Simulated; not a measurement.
# Ni2S2Co3, r2SCAN +U: a self-consistent calculation at fixed positions

Program: an electronic-structure code (development build), plane waves with its own PAW datasets. The cell is a known structure type with other elements put in, at an estimated volume. It was generated, and needn't be a real material.

## Input

Lengths are in Å, energies in eV and positions fractional. Keys for the starting density, mixing and convergence are left out.

```yaml
crystal:
  lattice:
    - [4.92719282, 0.0, 0.0]
    - [2.41278354, 4.29601304, 0.0]
    - [2.41278354, 1.41217304, 4.05727565]
  atoms:
    - { symbol: Ni, position: [0.5, 0.5, 0.5], spin: 2.0 }
    - { symbol: S, position: [0.215, 0.215, 0.215] }
    - { symbol: S, position: [0.785, 0.785, 0.785] }
    - { symbol: Ni, position: [0.0, 0.0, 0.0], spin: -2.0 }
    - { symbol: Co, position: [0.0, 0.5, 0.5], spin: 3.0 }
    - { symbol: Co, position: [0.5, 0.0, 0.5], spin: -3.0 }
    - { symbol: Co, position: [0.5, 0.5, 0.0], spin: 3.0 }
kpoints:
  mp_grid: { grid: [5, 5, 5], shift: [0.5, 0.5, 0.5] }
magnetization:
  spin_polarized: true
scf:
  occupations: { method: fermi_dirac }
hamiltonian:
  pseudopotentials: { kind: paw }
  xc: r2scan
  hubbard:
    projectors: all-electron-ortho-atomic
    sites:
      - { species: Co, l: d, u_eff: 5.24 }
      - { species: Ni, l: d, u_eff: 4.54 }
basis:
  ecutwfc: 500
```

## Result

- Free energy: -28885.3756 eV per cell, -4126.4822 eV per atom (its zero depends on the PAW datasets)
- Energy extrapolated to zero smearing: -28885.3470 eV per cell
- Valence electrons: 99
- k-points at the start of the run: 63 (the crystal's symmetry wasn't imposed)
- Spin: collinear
- Total spin moment of the cell: about 1.9 μB

Electrons near each atom are the smooth valence density's integral over a sphere (radii in Å: Ni 1.38, S 1.32, Co 1.39). The spheres may overlap, only waves up to 11 Å⁻¹ are summed, and the values aren't ionic charges. The spin moments are the program's own, from other spheres that don't overlap.

| Atom | Electrons | Spin moment, μB |
|---|---|---|
| Ni 1 | 17.60 | 0.97 |
| S 2 | 6.15 | 0.00 |
| S 3 | 6.15 | 0.00 |
| Ni 4 | 17.63 | -0.94 |
| Co 5 | 17.68 | 1.70 |
| Co 6 | 17.66 | -1.70 |
| Co 7 | 17.66 | 1.72 |

Long-wave Fourier components of the smooth valence density, as its integral over the cell times exp(-iG·r), in electrons:

| h k l | d, Å | Re | Im |
|---|---|---|---|
| 0 1 0 | 4.057 | -12.6 | 0.00 |
| 0 0 1 | 4.057 | -12.6 | 0.00 |
| 1 0 0 | 4.057 | -12.6 | 0.00 |
| 1 1 1 | 4.002 | 37.9 | 0.00 |
| 1 1 0 | 3.502 | 9.67 | 0.00 |
| 1 0 1 | 3.502 | 9.69 | 0.00 |
| 0 1 1 | 3.502 | 9.68 | 0.00 |
| 0 1 -1 | 2.489 | 16.8 | 0.00 |
| 1 -1 0 | 2.489 | 17.0 | 0.00 |
| 1 0 -1 | 2.489 | 17.0 | 0.00 |
| 1 2 1 | 2.463 | 15.5 | 0.00 |
| 1 1 2 | 2.463 | 15.5 | 0.00 |
| 2 1 1 | 2.463 | 15.6 | 0.00 |
| 1 -1 1 | 2.122 | 30.6 | 0.00 |

This state isn't known to be the ground state.
